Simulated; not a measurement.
# Cl6Sc2Cs2, r2SCAN: a self-consistent calculation at fixed positions

Program: an electronic-structure code (development build), plane waves with its own PAW datasets. The cell is strained, with displaced atoms. It was generated, and needn't be a real material.

## Input

Lengths are in Å, energies in eV and positions fractional. Keys for the starting density, mixing and convergence are left out.

```yaml
crystal:
  lattice:
    - [7.308492, -0.001734, -0.008486]
    - [-3.655748, 6.307701, 0.015182]
    - [-0.006979, 0.010389, 6.00948]
  atoms:
    - { symbol: Cl, position: [0.15319, 0.838049, 0.23664] }
    - { symbol: Cl, position: [0.36049, 0.165008, 0.776155] }
    - { symbol: Cl, position: [0.159896, 0.324847, 0.279447] }
    - { symbol: Cl, position: [0.837178, 0.136431, 0.732268] }
    - { symbol: Cl, position: [0.672654, 0.832349, 0.21527] }
    - { symbol: Cl, position: [0.855386, 0.686482, 0.723425] }
    - { symbol: Sc, position: [0.994959, 0.987461, 0.984264] }
    - { symbol: Sc, position: [0.012262, 0.019063, 0.470554] }
    - { symbol: Cs, position: [0.312097, 0.655455, 0.775195] }
    - { symbol: Cs, position: [0.640696, 0.319245, 0.264318] }
kpoints:
  mp_grid: { grid: [3, 3, 3], shift: [0.0, 0.0, 0.5] }
magnetization:
  spin_polarized: false
scf:
  occupations: { method: fermi_dirac, width: 0.0404 }
  lower_state_search: "off"
hamiltonian:
  pseudopotentials: { kind: paw }
  xc: r2scan
basis:
  ecutwfc: 500
```

## Result

- Free energy: -22176.1521 eV per cell, -2217.6152 eV per atom (its zero depends on the PAW datasets)
- Energy extrapolated to zero smearing: -22176.1341 eV per cell
- Valence electrons: 82
- k-points at the start of the run: 14
- Spin: not polarised

Electrons near each atom are the smooth valence density's integral over a sphere (radii in Å: Cl 1.28, Sc 1.40, Cs 1.40). The spheres may overlap, only waves up to 11 Å⁻¹ are summed, and the values aren't ionic charges.

| Atom | Electrons |
|---|---|
| Cl 1 | 6.33 |
| Cl 2 | 6.25 |
| Cl 3 | 6.35 |
| Cl 4 | 6.33 |
| Cl 5 | 6.29 |
| Cl 6 | 6.31 |
| Sc 7 | 9.79 |
| Sc 8 | 9.90 |
| Cs 9 | 6.68 |
| Cs 10 | 6.69 |

Long-wave Fourier components of the smooth valence density, as its integral over the cell times exp(-iG·r), in electrons:

| h k l | d, Å | Re | Im |
|---|---|---|---|
| 1 -1 0 | 6.325 | 19.2 | -1.00 |
| 1 0 0 | 6.322 | 18.8 | -0.87 |
| 0 1 0 | 6.307 | 20.2 | -0.08 |
| 0 0 1 | 6.009 | 0.58 | -0.76 |
| 1 -1 -1 | 4.365 | 0.31 | 1.41 |
| 0 1 1 | 4.358 | 0.22 | 3.44 |
| 1 0 -1 | 4.356 | -2.07 | -0.44 |
| 1 0 1 | 4.355 | -2.05 | -0.79 |
| 1 -1 1 | 4.348 | -0.62 | -2.43 |
| 0 1 -1 | 4.343 | 2.72 | 4.12 |
| 2 -1 0 | 3.654 | 14.4 | 2.99 |
| 1 -2 0 | 3.645 | 14.3 | 0.02 |
| 1 1 0 | 3.644 | 13.9 | 3.82 |
| 2 -2 0 | 3.163 | -4.04 | 1.21 |

This state isn't known to be the ground state.
